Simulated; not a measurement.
# Si4F8, a composed functional: a self-consistent calculation at fixed positions

Program: an electronic-structure code (development build), plane waves with its own PAW datasets. The cell is a known structure type with other elements put in, at an estimated volume. It was generated, and needn't be a real material.

## Input

Lengths are in Å, energies in eV and positions fractional. Keys for the starting density, mixing and convergence are left out.

```yaml
crystal:
  lattice:
    - [2.682343, 4.607395, 0.0]
    - [2.682343, -4.607395, 0.0]
    - [0.232298, 0.0, -8.800829]
  atoms:
    - { symbol: Si, position: [0.3837, 0.7691, 0.7892] }
    - { symbol: Si, position: [0.7691, 0.3837, 0.2892] }
    - { symbol: Si, position: [0.4365, 0.7181, 0.1648] }
    - { symbol: Si, position: [0.7181, 0.4365, 0.6648] }
    - { symbol: F, position: [0.0415, 0.5355, 0.7466] }
    - { symbol: F, position: [0.5355, 0.0415, 0.2466] }
    - { symbol: F, position: [0.6087, 0.6793, 0.6918] }
    - { symbol: F, position: [0.6793, 0.6087, 0.1918] }
    - { symbol: F, position: [0.4681, 0.1087, 0.7297] }
    - { symbol: F, position: [0.1087, 0.4681, 0.2297] }
    - { symbol: F, position: [0.7494, 0.4158, 0.4802] }
    - { symbol: F, position: [0.4158, 0.7494, 0.9802] }
kpoints:
  mp_grid: { grid: [4, 4, 2], shift: [0.5, 0.5, 0.5] }
magnetization:
  spin_polarized: false
scf:
  occupations: { method: fermi_dirac }
  lower_state_search: "off"
hamiltonian:
  pseudopotentials: { kind: paw }
  xc: { exchange: r2scan, correlation: pbe }
basis:
  ecutwfc: 500
```

## Result

- Free energy: -9015.4487 eV per cell, -751.2874 eV per atom (its zero depends on the PAW datasets)
- Energy extrapolated to zero smearing: -9015.3914 eV per cell
- Valence electrons: 72
- k-points at the start of the run: 10
- Spin: not polarised

Electrons near each atom are the smooth valence density's integral over a sphere (radii in Å: Si 1.40, F 0.96). The spheres may overlap, only waves up to 11 Å⁻¹ are summed, and the values aren't ionic charges.

| Atom | Electrons |
|---|---|
| Si 1 | 6.00 |
| Si 2 | 6.00 |
| Si 3 | 6.41 |
| Si 4 | 6.41 |
| F 5 | 6.92 |
| F 6 | 6.92 |
| F 7 | 6.92 |
| F 8 | 6.92 |
| F 9 | 6.92 |
| F 10 | 6.92 |
| F 11 | 6.94 |
| F 12 | 6.94 |

Long-wave Fourier components of the smooth valence density, as its integral over the cell times exp(-iG·r), in electrons:

| h k l | d, Å | Re | Im |
|---|---|---|---|
| 0 1 0 | 4.635 | -17.8 | 9.20 |
| 1 0 0 | 4.635 | -17.8 | 9.20 |
| 1 -1 0 | 4.607 | -19.2 | 0.00 |
| 0 0 2 | 4.400 | -26.9 | -10.2 |
| 0 1 1 | 4.140 | 0.65 | 12.4 |
| 1 0 1 | 4.140 | -0.65 | -12.4 |
| 1 -1 1 | 4.082 | 3.39 | 12.0 |
| 1 -1 -1 | 4.082 | -3.39 | 12.0 |
| 0 1 -1 | 4.063 | 8.03 | 8.77 |
| 1 0 -1 | 4.063 | -8.03 | -8.77 |
| 0 1 2 | 3.228 | 7.03 | 4.61 |
| 1 0 2 | 3.228 | 7.03 | 4.61 |
| 1 -1 2 | 3.182 | 6.68 | -6.22 |
| 1 -1 -2 | 3.182 | 6.68 | 6.22 |

This state isn't known to be the ground state.
